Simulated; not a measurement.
# Se2ErK, r2SCAN: a self-consistent calculation at fixed positions

Program: an electronic-structure code (development build), plane waves with its own PAW datasets. The cell is a known structure type with other elements put in, at an estimated volume. It was generated, and needn't be a real material.

## Input

Lengths are in Å, energies in eV and positions fractional. Keys for the starting density, mixing and convergence are left out.

```yaml
crystal:
  lattice:
    - [4.099834, 0.0, 0.0]
    - [-2.049917, 3.550561, 0.0]
    - [-2.049917, 1.18352, 7.622171]
  atoms:
    - { symbol: Se, position: [0.23314, 0.76686, 0.69942] }
    - { symbol: Se, position: [0.76686, 0.23314, 0.30058] }
    - { symbol: Er, position: [0.5, 0.5, 0.5] }
    - { symbol: K, position: [0.0, 0.0, 0.0] }
kpoints:
  mp_grid: { grid: [5, 5, 3], shift: [0.5, 0.5, 0.5] }
magnetization:
  spin_polarized: false
scf:
  occupations: { method: fermi_dirac, width: 0.0235 }
hamiltonian:
  pseudopotentials: { kind: paw }
  xc: r2scan
basis:
  ecutwfc: 500
```

## Result

- Free energy: -24602.5740 eV per cell, -6150.6435 eV per atom (its zero depends on the PAW datasets)
- Energy extrapolated to zero smearing: -24602.5510 eV per cell
- Valence electrons: 63
- k-points at the start of the run: 38 (the crystal's symmetry wasn't imposed)
- Spin: not polarised

Electrons near each atom are the smooth valence density's integral over a sphere (radii in Å: Se 1.40, Er 1.40, K 1.40). The spheres may overlap, only waves up to 11 Å⁻¹ are summed, and the values aren't ionic charges.

| Atom | Electrons |
|---|---|
| Se 1 | 15.16 |
| Se 2 | 15.16 |
| Er 3 | 19.92 |
| K 4 | 7.85 |

Long-wave Fourier components of the smooth valence density, as its integral over the cell times exp(-iG·r), in electrons:

| h k l | d, Å | Re | Im |
|---|---|---|---|
| 0 0 1 | 7.622 | -21.7 | 0.00 |
| 0 0 2 | 3.811 | 2.29 | 0.00 |
| 0 1 0 | 3.509 | -7.54 | 0.00 |
| 1 0 0 | 3.509 | -7.53 | 0.00 |
| 1 -1 -1 | 3.509 | -7.54 | 0.00 |
| 0 1 1 | 3.391 | -1.95 | 0.00 |
| 1 0 -1 | 3.391 | -1.94 | 0.00 |
| 1 -1 0 | 3.391 | -1.95 | 0.00 |
| 0 1 -1 | 3.016 | 39.7 | 0.00 |
| 1 0 1 | 3.016 | 39.7 | 0.00 |
| 1 -1 -2 | 3.016 | 39.7 | 0.00 |
| 0 1 2 | 2.805 | 1.44 | 0.00 |
| 1 0 -2 | 2.805 | 1.44 | 0.00 |
| 1 -1 1 | 2.805 | 1.44 | 0.00 |

This state isn't known to be the ground state.
